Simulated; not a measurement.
# O2AsC2NPH9, r2SCAN: a self-consistent calculation at fixed positions

Program: an electronic-structure code (development build), plane waves with its own PAW datasets. The system is an isolated atom, molecule or cluster in a periodic box.

## Input

Lengths are in Å, energies in eV and positions fractional. Keys for the starting density, mixing and convergence are left out.

```yaml
crystal:
  lattice:
    - [14.25532, 0.0, 0.0]
    - [0.0, 15.443079, 0.0]
    - [0.0, 0.0, 14.975259]
  atoms:
    - { symbol: O, position: [0.570788859, 0.364548388, 0.543410104] }
    - { symbol: As, position: [0.551702021, 0.423137722, 0.4377873] }
    - { symbol: C, position: [0.522047412, 0.534866756, 0.490480126] }
    - { symbol: O, position: [0.440376728, 0.527647323, 0.550699955] }
    - { symbol: "N", position: [0.39539693, 0.597417138, 0.558617123] }
    - { symbol: P, position: [0.624397312, 0.573367729, 0.55603256] }
    - { symbol: C, position: [0.421558677, 0.387987742, 0.417635546] }
    - { symbol: H, position: [0.542598001, 0.391577135, 0.588278312] }
    - { symbol: H, position: [0.513629718, 0.584505551, 0.440256974] }
    - { symbol: H, position: [0.439450427, 0.643210983, 0.581158437] }
    - { symbol: H, position: [0.375602688, 0.618145468, 0.497467888] }
    - { symbol: H, position: [0.594948219, 0.539978074, 0.642454482] }
    - { symbol: H, position: [0.593461383, 0.653285691, 0.574122378] }
    - { symbol: H, position: [0.39459252, 0.358639201, 0.470894627] }
    - { symbol: H, position: [0.422243364, 0.346714309, 0.357545518] }
    - { symbol: H, position: [0.3782493, 0.441013151, 0.400765969] }
kpoints:
  mp_grid: { grid: [1, 1, 1], shift: [0.0, 0.0, 0.0] }
magnetization:
  spin_polarized: false
scf:
  occupations: { method: methfessel_paxton, width: 0.0128 }
  lower_state_search: "off"
hamiltonian:
  pseudopotentials: { kind: paw }
  xc: r2scan
basis:
  ecutwfc: 500
```

## Result

- Free energy: -7788.5271 eV per cell, -486.7829 eV per atom (its zero depends on the PAW datasets)
- Energy extrapolated to zero smearing: -7788.5271 eV per cell
- Valence electrons: 54
- k-points at the start of the run: 1
- Spin: not polarised

Electrons near each atom are the smooth valence density's integral over a sphere (radii in Å: O 0.95, As 1.40, C 1.06, N 1.02, P 1.39, H 0.66). The spheres may overlap, only waves up to 11 Å⁻¹ are summed, and the values aren't ionic charges.

| Atom | Electrons |
|---|---|
| O 1 | 5.94 |
| As 2 | 14.67 |
| C 3 | 4.47 |
| O 4 | 6.17 |
| N 5 | 5.95 |
| P 6 | 5.19 |
| C 7 | 4.62 |
| H 8 | 1.29 |
| H 9 | 0.89 |
| H 10 | 1.01 |
| H 11 | 1.00 |
| H 12 | 0.72 |
| H 13 | 0.82 |
| H 14 | 1.00 |
| H 15 | 0.86 |
| H 16 | 0.92 |

Long-wave Fourier components of the smooth valence density, as the integral over the cell of the density times exp(-iG·r), in electrons:

| h k l | d, Å | Re | Im |
|---|---|---|---|
| 0 1 0 | 15.443 | -44.5 | -6.71 |
| 0 0 1 | 14.975 | -48.8 | -0.46 |
| 1 0 0 | 14.255 | -46.7 | 2.85 |
| 0 1 1 | 10.751 | 34.3 | 6.33 |
| 0 1 -1 | 10.751 | 46.2 | 5.39 |
| 1 1 0 | 10.475 | 41.2 | 4.48 |
| 1 -1 0 | 10.475 | 35.9 | -9.24 |
| 1 0 1 | 10.325 | 41.7 | -1.62 |
| 1 0 -1 | 10.325 | 42.8 | -3.75 |
| 1 1 1 | 8.583 | -32.7 | -3.83 |
| 1 1 -1 | 8.583 | -42.7 | -3.87 |
| 1 -1 1 | 8.583 | -37.1 | 6.21 |
| 1 -1 -1 | 8.583 | -27.3 | 10.2 |
| 0 2 0 | 7.721 | 21.8 | 8.91 |

This state isn't known to be the ground state.
